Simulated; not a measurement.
# PbPt, revPBE: a self-consistent calculation at fixed positions

Program: an electronic-structure code (development build), plane waves with its own PAW datasets. The cell is a known structure type with other elements put in, at an estimated volume. It was generated, and needn't be a real material.

## Input

Lengths are in Å, energies in eV and positions fractional. Keys for the starting density, mixing and convergence are left out.

```yaml
crystal:
  lattice:
    - [0.0, 3.33935, 3.33935]
    - [3.33935, 0.0, 3.33935]
    - [3.33935, 3.33935, 0.0]
  atoms:
    - { symbol: Pb, position: [0.25, 0.25, 0.25] }
    - { symbol: Pt, position: [0.0, 0.0, 0.0] }
kpoints:
  mp_grid: { grid: [5, 5, 5], shift: [0.0, 0.0, 0.0] }
magnetization:
  spin_polarized: false
scf:
  occupations: { method: gaussian, width: 0.026 }
  lower_state_search: "off"
hamiltonian:
  pseudopotentials: { kind: paw }
  xc: revpbe
basis:
  ecutwfc: 420
```

## Result

- Free energy: -24449.5623 eV per cell, -12224.7812 eV per atom (its zero depends on the PAW datasets)
- Energy extrapolated to zero smearing: -24449.5615 eV per cell
- Valence electrons: 32
- k-points at the start of the run: 10
- Spin: not polarised

Electrons near each atom are the smooth valence density's integral over a sphere (radii in Å: Pb 1.40, Pt 1.40). The spheres may overlap, only waves up to 11 Å⁻¹ are summed, and the values aren't ionic charges.

| Atom | Electrons |
|---|---|
| Pb 1 | 11.92 |
| Pt 2 | 16.80 |

Long-wave Fourier components of the smooth valence density, as its integral over the cell times exp(-iG·r), in electrons:

| h k l | d, Å | Re | Im |
|---|---|---|---|
| 0 0 1 | 3.856 | 13.2 | -9.22 |
| 0 1 0 | 3.856 | 13.2 | -9.22 |
| 1 0 0 | 3.856 | 13.2 | -9.22 |
| 1 1 1 | 3.856 | 13.2 | 9.22 |
| 0 1 1 | 3.339 | 3.67 | 0.00 |
| 1 0 1 | 3.339 | 3.67 | 0.00 |
| 1 1 0 | 3.339 | 3.67 | 0.00 |
| 1 2 1 | 2.361 | 13.9 | 0.00 |
| 2 1 1 | 2.361 | 13.9 | 0.00 |
| 0 1 -1 | 2.361 | 13.9 | 0.00 |
| 1 0 -1 | 2.361 | 13.9 | 0.00 |
| 1 1 2 | 2.361 | 13.9 | 0.00 |
| 1 -1 0 | 2.361 | 13.9 | 0.00 |
| 0 1 2 | 2.014 | 6.46 | 4.31 |

This state isn't known to be the ground state.
